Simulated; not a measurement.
# AlNi, a composed functional: a self-consistent calculation at fixed positions

Program: an electronic-structure code (development build), plane waves with its own PAW datasets. The cell matches entry 9008802 of the Crystallography Open Database, at 1.003 times its volume per atom.

## Input

Lengths are in Å, energies in eV and positions fractional. Keys for the starting density, mixing and convergence are left out.

```yaml
crystal:
  lattice:
    - [2.883706, 0.0, 0.0]
    - [0.0, 2.883706, 0.0]
    - [0.0, 0.0, 2.883706]
  atoms:
    - { symbol: Al, position: [0.0, 0.0, 0.0] }
    - { symbol: Ni, position: [0.5, 0.5, 0.5] }
kpoints:
  mp_grid: { grid: [6, 6, 6], shift: [0.5, 0.5, 0.5] }
magnetization:
  spin_polarized: false
scf:
  occupations: { method: fermi_dirac }
  lower_state_search: "off"
hamiltonian:
  pseudopotentials: { kind: paw }
  xc: { exchange: { pbe: 0.61, rpw86: 0.39 }, correlation: pbe }
basis:
  ecutwfc: 420
```

## Result

- Free energy: -6393.3916 eV per cell, -3196.6958 eV per atom (its zero depends on the PAW datasets)
- Energy extrapolated to zero smearing: -6393.3760 eV per cell
- Valence electrons: 21
- k-points at the start of the run: 10
- Spin: not polarised

Electrons near each atom are the smooth valence density's integral over a sphere (radii in Å: Al 1.40, Ni 1.38). The spheres may overlap, only waves up to 11 Å⁻¹ are summed, and the values aren't ionic charges.

| Atom | Electrons |
|---|---|
| Al 1 | 2.50 |
| Ni 2 | 17.90 |

Long-wave Fourier components of the smooth valence density, as its integral over the cell times exp(-iG·r), in electrons:

| h k l | d, Å | Re | Im |
|---|---|---|---|
| 0 0 1 | 2.884 | -12.9 | 0.00 |
| 0 1 0 | 2.884 | -12.9 | 0.00 |
| 1 0 0 | 2.884 | -12.9 | 0.00 |
| 0 1 1 | 2.039 | 10.5 | 0.00 |
| 0 1 -1 | 2.039 | 10.5 | 0.00 |
| 1 0 1 | 2.039 | 10.5 | 0.00 |
| 1 0 -1 | 2.039 | 10.5 | 0.00 |
| 1 1 0 | 2.039 | 10.5 | 0.00 |
| 1 -1 0 | 2.039 | 10.5 | 0.00 |
| 1 1 1 | 1.665 | -8.96 | 0.00 |
| 1 1 -1 | 1.665 | -8.96 | 0.00 |
| 1 -1 1 | 1.665 | -8.96 | 0.00 |
| 1 -1 -1 | 1.665 | -8.96 | 0.00 |
| 0 0 2 | 1.442 | 7.34 | 0.00 |

This state isn't known to be the ground state.
